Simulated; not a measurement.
# Cs2Cl6Tl2, r2SCAN: a self-consistent calculation at fixed positions

Program: an electronic-structure code (development build), plane waves with its own PAW datasets. The cell is a known structure type with other elements put in, at an estimated volume, with no exact symmetry. It was generated, and needn't be a real material.

## Input

Lengths are in Å, energies in eV and positions fractional. Keys for the starting density, mixing and convergence are left out.

```yaml
crystal:
  lattice:
    - [7.58548557, 0.14273185, -0.09308526]
    - [-3.66913392, 6.52302721, 0.02286443]
    - [-0.07964529, -0.02339377, 6.68484106]
  atoms:
    - { symbol: Cs, position: [0.649818, 0.290757, 0.243096] }
    - { symbol: Cs, position: [0.30937, 0.657478, 0.754274] }
    - { symbol: Cl, position: [0.163062, 0.831122, 0.262269] }
    - { symbol: Cl, position: [0.321784, 0.171274, 0.744136] }
    - { symbol: Cl, position: [0.148332, 0.331549, 0.25289] }
    - { symbol: Cl, position: [0.841796, 0.155584, 0.745351] }
    - { symbol: Cl, position: [0.673385, 0.833436, 0.228217] }
    - { symbol: Cl, position: [0.855333, 0.653517, 0.759385] }
    - { symbol: Tl, position: [0.010294, 0.996378, 0.000585] }
    - { symbol: Tl, position: [0.997249, 0.002046, 0.478954] }
kpoints:
  mp_grid: { grid: [3, 3, 3], shift: [0.5, 0.5, 0.5] }
magnetization:
  spin_polarized: false
scf:
  occupations: { method: fermi_dirac }
  lower_state_search: "off"
hamiltonian:
  pseudopotentials: { kind: paw }
  xc: r2scan
basis:
  ecutwfc: 500
```

## Result

- Free energy: -40804.0214 eV per cell, -4080.4021 eV per atom (its zero depends on the PAW datasets)
- Energy extrapolated to zero smearing: -40803.9284 eV per cell
- Valence electrons: 86
- k-points at the start of the run: 14
- Spin: not polarised

Electrons near each atom are the smooth valence density's integral over a sphere (radii in Å: Cs 1.40, Cl 1.28, Tl 1.40). The spheres may overlap, only waves up to 11 Å⁻¹ are summed, and the values aren't ionic charges.

| Atom | Electrons |
|---|---|
| Cs 1 | 6.67 |
| Cs 2 | 6.67 |
| Cl 3 | 6.21 |
| Cl 4 | 6.20 |
| Cl 5 | 6.20 |
| Cl 6 | 6.20 |
| Cl 7 | 6.20 |
| Cl 8 | 6.17 |
| Tl 9 | 11.24 |
| Tl 10 | 11.24 |

Long-wave Fourier components of the smooth valence density, as its integral over the cell times exp(-iG·r), in electrons:

| h k l | d, Å | Re | Im |
|---|---|---|---|
| 0 0 1 | 6.683 | 0.80 | -1.36 |
| 1 0 0 | 6.680 | 24.1 | -1.60 |
| 0 1 0 | 6.591 | 22.5 | -0.90 |
| 1 -1 0 | 6.467 | 19.5 | -0.11 |
| 1 0 -1 | 4.783 | -2.05 | 0.35 |
| 0 1 -1 | 4.708 | 0.30 | 4.26 |
| 1 -1 -1 | 4.688 | -0.27 | 0.17 |
| 0 1 1 | 4.678 | -0.70 | -1.94 |
| 1 0 1 | 4.668 | 0.89 | 0.94 |
| 1 -1 1 | 4.608 | 1.14 | -1.35 |
| 1 1 0 | 3.865 | 16.3 | 2.15 |
| 2 -1 0 | 3.790 | 15.9 | -0.46 |
| 1 -2 0 | 3.741 | 16.0 | 0.05 |
| 1 1 -1 | 3.372 | -0.96 | 0.67 |

This state isn't known to be the ground state.
